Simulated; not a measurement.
# N4Cd2, PBE: a self-consistent calculation at fixed positions

Program: an electronic-structure code (development build), plane waves with its own PAW datasets. The cell is a known structure type with other elements put in, then strained and with its atoms displaced. It was generated, and needn't be a real material.

## Input

Lengths are in Å, energies in eV and positions fractional. Keys for the starting density, mixing and convergence are left out.

```yaml
crystal:
  lattice:
    - [-8.3e-05, 3.229445, 3.227982]
    - [3.22245, 0.002892, 3.225008]
    - [3.224423, 3.228443, 0.000919]
  atoms:
    - { symbol: "N", position: [0.67782, 0.71546, 0.521792] }
    - { symbol: "N", position: [0.107124, 0.558672, 0.635004] }
    - { symbol: "N", position: [0.640484, 0.583356, 0.134548] }
    - { symbol: "N", position: [0.666544, 0.079226, 0.675387] }
    - { symbol: Cd, position: [0.001615, 0.95659, 0.993246] }
    - { symbol: Cd, position: [0.334903, 0.267698, 0.156343] }
kpoints:
  mp_grid: { grid: [5, 5, 5], shift: [0.0, 0.0, 0.0] }
magnetization:
  spin_polarized: false
scf:
  occupations: { method: gaussian, width: 0.0755 }
  lower_state_search: "off"
hamiltonian:
  pseudopotentials: { kind: paw }
  xc: pbe
basis:
  ecutwfc: 420
```

## Result

- Free energy: -18029.5491 eV per cell, -3004.9248 eV per atom (its zero depends on the PAW datasets)
- Energy extrapolated to zero smearing: -18029.5432 eV per cell
- Valence electrons: 60
- k-points at the start of the run: 63
- Spin: not polarised

Electrons near each atom are the smooth valence density's integral over a sphere (radii in Å: N 1.02, Cd 1.40). The spheres may overlap, only waves up to 11 Å⁻¹ are summed, and the values aren't ionic charges.

| Atom | Electrons |
|---|---|
| N 1 | 4.44 |
| N 2 | 4.35 |
| N 3 | 4.36 |
| N 4 | 4.41 |
| Cd 5 | 18.93 |
| Cd 6 | 18.86 |

Long-wave Fourier components of the smooth valence density, as its integral over the cell times exp(-iG·r), in electrons:

| h k l | d, Å | Re | Im |
|---|---|---|---|
| 1 0 0 | 3.726 | 4.37 | -5.91 |
| 1 1 1 | 3.726 | 11.6 | 13.3 |
| 0 0 1 | 3.725 | 18.1 | -8.08 |
| 0 1 0 | 3.722 | 8.60 | -5.85 |
| 1 0 1 | 3.228 | -0.37 | 0.38 |
| 1 1 0 | 3.226 | -1.54 | 13.0 |
| 0 1 1 | 3.224 | 1.79 | -1.93 |
| 2 1 1 | 2.283 | 19.4 | -4.06 |
| 1 1 2 | 2.281 | 18.9 | 7.58 |
| 1 0 -1 | 2.281 | 14.2 | -12.4 |
| 0 1 -1 | 2.280 | 17.2 | -7.75 |
| 1 -1 0 | 2.280 | 20.3 | -5.61 |
| 1 2 1 | 2.280 | 19.1 | 8.54 |
| 2 1 2 | 1.947 | 13.1 | -7.32 |

This state isn't known to be the ground state.
